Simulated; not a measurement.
# Ba4Zn2P4, PBE: a self-consistent calculation at fixed positions

Program: an electronic-structure code (development build), plane waves with its own PAW datasets. The cell is strained, with displaced atoms. It was generated, and needn't be a real material.

## Input

Lengths are in Å, energies in eV and positions fractional. Keys for the starting density, mixing and convergence are left out.

```yaml
crystal:
  lattice:
    - [0.020813, 0.036607, 6.448951]
    - [6.849702, 0.024894, 0.022023]
    - [3.438594, 6.622353, -3.175888]
  atoms:
    - { symbol: Ba, position: [0.37312, 0.807142, 0.749311] }
    - { symbol: Ba, position: [0.654757, 0.144402, 0.292543] }
    - { symbol: Ba, position: [0.173935, 0.550949, 0.280073] }
    - { symbol: Ba, position: [0.848459, 0.39383, 0.732199] }
    - { symbol: Zn, position: [0.253029, 0.013773, 0.973227] }
    - { symbol: Zn, position: [0.742091, 0.007636, 0.003376] }
    - { symbol: P, position: [0.111542, 0.083636, 0.233755] }
    - { symbol: P, position: [0.883313, 0.91798, 0.781716] }
    - { symbol: P, position: [0.416979, 0.296787, 0.79132] }
    - { symbol: P, position: [0.624544, 0.670044, 0.21937] }
kpoints:
  mp_grid: { grid: [3, 3, 3], shift: [0.5, 0.5, 0.5] }
magnetization:
  spin_polarized: false
scf:
  occupations: { method: gaussian, width: 0.0152 }
  lower_state_search: "off"
hamiltonian:
  pseudopotentials: { kind: paw }
  xc: pbe
basis:
  ecutwfc: 420
```

## Result

- Free energy: -33467.6613 eV per cell, -3346.7661 eV per atom (its zero depends on the PAW datasets)
- Energy extrapolated to zero smearing: -33467.6613 eV per cell
- Valence electrons: 84
- k-points at the start of the run: 14
- Spin: not polarised

Electrons near each atom are the smooth valence density's integral over a sphere (radii in Å: Ba 1.40, Zn 1.40, P 1.39). The spheres may overlap, only waves up to 11 Å⁻¹ are summed, and the values aren't ionic charges.

| Atom | Electrons |
|---|---|
| Ba 1 | 7.39 |
| Ba 2 | 7.38 |
| Ba 3 | 7.36 |
| Ba 4 | 7.42 |
| Zn 5 | 11.29 |
| Zn 6 | 11.42 |
| P 7 | 4.35 |
| P 8 | 4.44 |
| P 9 | 4.54 |
| P 10 | 4.40 |

Long-wave Fourier components of the smooth valence density, as its integral over the cell times exp(-iG·r), in electrons:

| h k l | d, Å | Re | Im |
|---|---|---|---|
| 0 0 1 | 6.628 | 20.7 | 1.78 |
| 0 1 1 | 6.103 | 20.3 | 1.67 |
| 0 1 0 | 6.067 | 19.9 | -2.97 |
| 1 0 0 | 5.825 | -2.57 | 1.22 |
| 1 0 -1 | 5.773 | -1.55 | 0.38 |
| 1 1 0 | 4.710 | 3.30 | 0.28 |
| 1 -1 -1 | 4.680 | -2.56 | 1.09 |
| 1 1 1 | 3.864 | 8.59 | 0.61 |
| 1 -1 0 | 3.829 | -7.70 | 3.32 |
| 1 -1 -2 | 3.817 | 4.06 | -0.81 |
| 1 1 -1 | 3.816 | -11.1 | -2.54 |
| 0 1 2 | 3.725 | 21.3 | 3.10 |
| 0 1 -1 | 3.701 | 20.3 | -1.80 |
| 1 0 1 | 3.664 | -0.38 | -0.94 |

This state isn't known to be the ground state.
